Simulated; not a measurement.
# C2Cu4La4, r2SCAN: a self-consistent calculation at fixed positions

Program: an electronic-structure code (development build), plane waves with its own PAW datasets. The cell is a known structure type with other elements put in, at an estimated volume. It was generated, and needn't be a real material.

## Input

Lengths are in Å, energies in eV and positions fractional. Keys for the starting density, mixing and convergence are left out.

```yaml
crystal:
  lattice:
    - [7.37992, 0.0, 0.0]
    - [0.0, 7.37992, 0.0]
    - [0.0, 0.0, 3.781642]
  atoms:
    - { symbol: C, position: [0.0, 0.0, 0.0] }
    - { symbol: C, position: [0.5, 0.5, 0.0] }
    - { symbol: Cu, position: [0.38273, 0.88273, 0.0] }
    - { symbol: Cu, position: [0.11727, 0.38273, 0.0] }
    - { symbol: Cu, position: [0.61727, 0.11727, 0.0] }
    - { symbol: Cu, position: [0.88273, 0.61727, 0.0] }
    - { symbol: La, position: [0.17838, 0.67838, 0.5] }
    - { symbol: La, position: [0.32162, 0.17838, 0.5] }
    - { symbol: La, position: [0.82162, 0.32162, 0.5] }
    - { symbol: La, position: [0.67838, 0.82162, 0.5] }
kpoints:
  mp_grid: { grid: [3, 3, 5], shift: [0.5, 0.5, 0.5] }
magnetization:
  spin_polarized: false
scf:
  occupations: { method: fermi_dirac }
  lower_state_search: "off"
hamiltonian:
  pseudopotentials: { kind: paw }
  xc: r2scan
basis:
  ecutwfc: 500
```

## Result

- Free energy: -52080.5456 eV per cell, -5208.0546 eV per atom (its zero depends on the PAW datasets)
- Energy extrapolated to zero smearing: -52080.4273 eV per cell
- Valence electrons: 128
- k-points at the start of the run: 9
- Spin: not polarised

Electrons near each atom are the smooth valence density's integral over a sphere (radii in Å: C 1.06, Cu 1.40, La 1.40). The spheres may overlap, only waves up to 11 Å⁻¹ are summed, and the values aren't ionic charges.

| Atom | Electrons |
|---|---|
| C 1 | 3.14 |
| C 2 | 3.14 |
| Cu 3 | 18.68 |
| Cu 4 | 18.68 |
| Cu 5 | 18.68 |
| Cu 6 | 18.68 |
| La 7 | 8.22 |
| La 8 | 8.22 |
| La 9 | 8.22 |
| La 10 | 8.22 |

Long-wave Fourier components of the smooth valence density, as its integral over the cell times exp(-iG·r), in electrons:

| h k l | d, Å | Re | Im |
|---|---|---|---|
| 1 1 0 | 5.218 | -36.7 | 0.00 |
| 1 -1 0 | 5.218 | -36.7 | 0.00 |
| 0 0 1 | 3.782 | 47.3 | 0.00 |
| 0 2 0 | 3.690 | -1.28 | 0.00 |
| 2 0 0 | 3.690 | -1.28 | 0.00 |
| 1 2 0 | 3.300 | 27.7 | 0.00 |
| 1 -2 0 | 3.300 | -27.7 | 0.00 |
| 2 1 0 | 3.300 | -27.7 | 0.00 |
| 2 -1 0 | 3.300 | 27.7 | 0.00 |
| 1 1 1 | 3.062 | -24.4 | 0.00 |
| 1 1 -1 | 3.062 | -24.4 | 0.00 |
| 1 -1 1 | 3.062 | -24.4 | 0.00 |
| 1 -1 -1 | 3.062 | -24.4 | 0.00 |
| 0 2 1 | 2.641 | 16.9 | 0.00 |

This state isn't known to be the ground state.
